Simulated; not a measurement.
# NiSb4, PBE: a self-consistent calculation at fixed positions

Program: an electronic-structure code (development build), plane waves with its own PAW datasets. The cell is a crystal's, with a point defect. It was generated, and needn't be a real material.

## Input

Lengths are in Å, energies in eV and positions fractional. Keys for the starting density, mixing and convergence are left out.

```yaml
crystal:
  lattice:
    - [5.971643, -0.074662, -0.02266]
    - [-0.083731, 6.728356, 0.058147]
    - [-0.012104, 0.027695, 3.322623]
  atoms:
    - { symbol: Ni, position: [0.985, 0.985458, 0.065278] }
    - { symbol: Sb, position: [0.162221, 0.342022, 0.988088] }
    - { symbol: Sb, position: [0.806093, 0.637439, 0.059861] }
    - { symbol: Sb, position: [0.718968, 0.160874, 0.613923] }
    - { symbol: Sb, position: [0.320231, 0.833155, 0.571902] }
kpoints:
  mp_grid: { grid: [3, 3, 5], shift: [0.0, 0.5, 0.5] }
magnetization:
  spin_polarized: false
scf:
  occupations: { method: fermi_dirac }
  lower_state_search: "off"
hamiltonian:
  pseudopotentials: { kind: paw }
  xc: pbe
basis:
  ecutwfc: 420
```

## Result

- Free energy: -31777.1143 eV per cell, -6355.4229 eV per atom (its zero depends on the PAW datasets)
- Energy extrapolated to zero smearing: -31777.0558 eV per cell
- Valence electrons: 78
- k-points at the start of the run: 23
- Spin: not polarised

Electrons near each atom are the smooth valence density's integral over a sphere (radii in Å: Ni 1.38, Sb 1.40). The spheres may overlap, only waves up to 11 Å⁻¹ are summed, and the values aren't ionic charges.

| Atom | Electrons |
|---|---|
| Ni 1 | 17.69 |
| Sb 2 | 12.99 |
| Sb 3 | 12.98 |
| Sb 4 | 13.03 |
| Sb 5 | 12.92 |

Long-wave Fourier components of the smooth valence density, as its integral over the cell times exp(-iG·r), in electrons:

| h k l | d, Å | Re | Im |
|---|---|---|---|
| 0 1 0 | 6.726 | 14.6 | 0.79 |
| 1 0 0 | 5.970 | 19.7 | 3.66 |
| 1 -1 0 | 4.521 | 4.16 | 3.58 |
| 1 1 0 | 4.411 | 8.15 | -2.27 |
| 0 2 0 | 3.363 | -0.28 | 1.57 |
| 0 0 1 | 3.322 | 15.7 | 2.01 |
| 0 1 1 | 2.999 | -0.11 | 0.13 |
| 2 0 0 | 2.985 | -11.0 | 3.87 |
| 1 -2 0 | 2.962 | -15.6 | 1.27 |
| 0 1 -1 | 2.959 | -10.1 | -2.50 |
| 1 0 -1 | 2.912 | 22.3 | 10.8 |
| 1 2 0 | 2.900 | 42.0 | 5.09 |
| 1 0 1 | 2.894 | 25.9 | -6.77 |
| 2 -1 0 | 2.754 | 30.7 | 3.09 |

This state isn't known to be the ground state.
